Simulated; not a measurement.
# O6ZnBe2, PBE: a self-consistent calculation at fixed positions

Program: an electronic-structure code (development build), plane waves with its own PAW datasets. The cell is a known structure type with other elements put in, at an estimated volume. It was generated, and needn't be a real material.

## Input

Lengths are in Å, energies in eV and positions fractional. Keys for the starting density, mixing and convergence are left out.

```yaml
crystal:
  lattice:
    - [0.0, 3.415045, 0.0]
    - [4.475589, -1.707523, 0.0]
    - [2.338735, 0.0, -5.922053]
  atoms:
    - { symbol: O, position: [0.995, 0.94, 0.716] }
    - { symbol: O, position: [0.055, 0.06, 0.284] }
    - { symbol: O, position: [0.703, 0.384, 0.432] }
    - { symbol: O, position: [0.319, 0.616, 0.568] }
    - { symbol: O, position: [0.703, 0.304, 0.891] }
    - { symbol: O, position: [0.399, 0.696, 0.109] }
    - { symbol: Zn, position: [0.0, 0.0, 0.0] }
    - { symbol: Be, position: [0.826, 0.618, 0.653] }
    - { symbol: Be, position: [0.208, 0.382, 0.347] }
kpoints:
  mp_grid: { grid: [6, 4, 3], shift: [0.0, 0.0, 0.0] }
magnetization:
  spin_polarized: false
scf:
  occupations: { method: fermi_dirac }
  lower_state_search: "off"
hamiltonian:
  pseudopotentials: { kind: paw }
  xc: pbe
basis:
  ecutwfc: 420
```

## Result

- Free energy: -6898.5774 eV per cell, -766.5086 eV per atom (its zero depends on the PAW datasets)
- Energy extrapolated to zero smearing: -6898.3693 eV per cell
- Valence electrons: 52
- k-points at the start of the run: 38
- Spin: not polarised

Electrons near each atom are the smooth valence density's integral over a sphere (radii in Å: O 0.95, Zn 1.40, Be 1.31). The spheres may overlap, only waves up to 11 Å⁻¹ are summed, and the values aren't ionic charges.

| Atom | Electrons |
|---|---|
| O 1 | 5.46 |
| O 2 | 5.46 |
| O 3 | 5.42 |
| O 4 | 5.42 |
| O 5 | 5.48 |
| O 6 | 5.48 |
| Zn 7 | 11.80 |
| Be 8 | 3.63 |
| Be 9 | 3.63 |

Long-wave Fourier components of the smooth valence density, as its integral over the cell times exp(-iG·r), in electrons:

| h k l | d, Å | Re | Im |
|---|---|---|---|
| 0 0 1 | 5.922 | 5.23 | 0.00 |
| 0 1 1 | 4.210 | 11.2 | 0.00 |
| 0 1 0 | 4.163 | 6.72 | 0.00 |
| 1 0 0 | 3.160 | 9.44 | 0.45 |
| 1 -1 0 | 3.160 | 9.44 | 0.45 |
| 0 1 2 | 2.986 | 10.7 | 0.00 |
| 1 0 1 | 2.965 | 2.15 | 2.87 |
| 1 -1 -1 | 2.965 | 2.15 | 2.87 |
| 0 0 2 | 2.961 | 7.28 | 0.00 |
| 0 1 -1 | 2.936 | 11.3 | 0.00 |
| 1 0 -1 | 2.639 | 8.00 | -0.15 |
| 1 -1 1 | 2.639 | 8.00 | -0.15 |
| 1 0 2 | 2.329 | -11.1 | 3.41 |
| 1 -1 -2 | 2.329 | -11.1 | 3.41 |

This state isn't known to be the ground state.
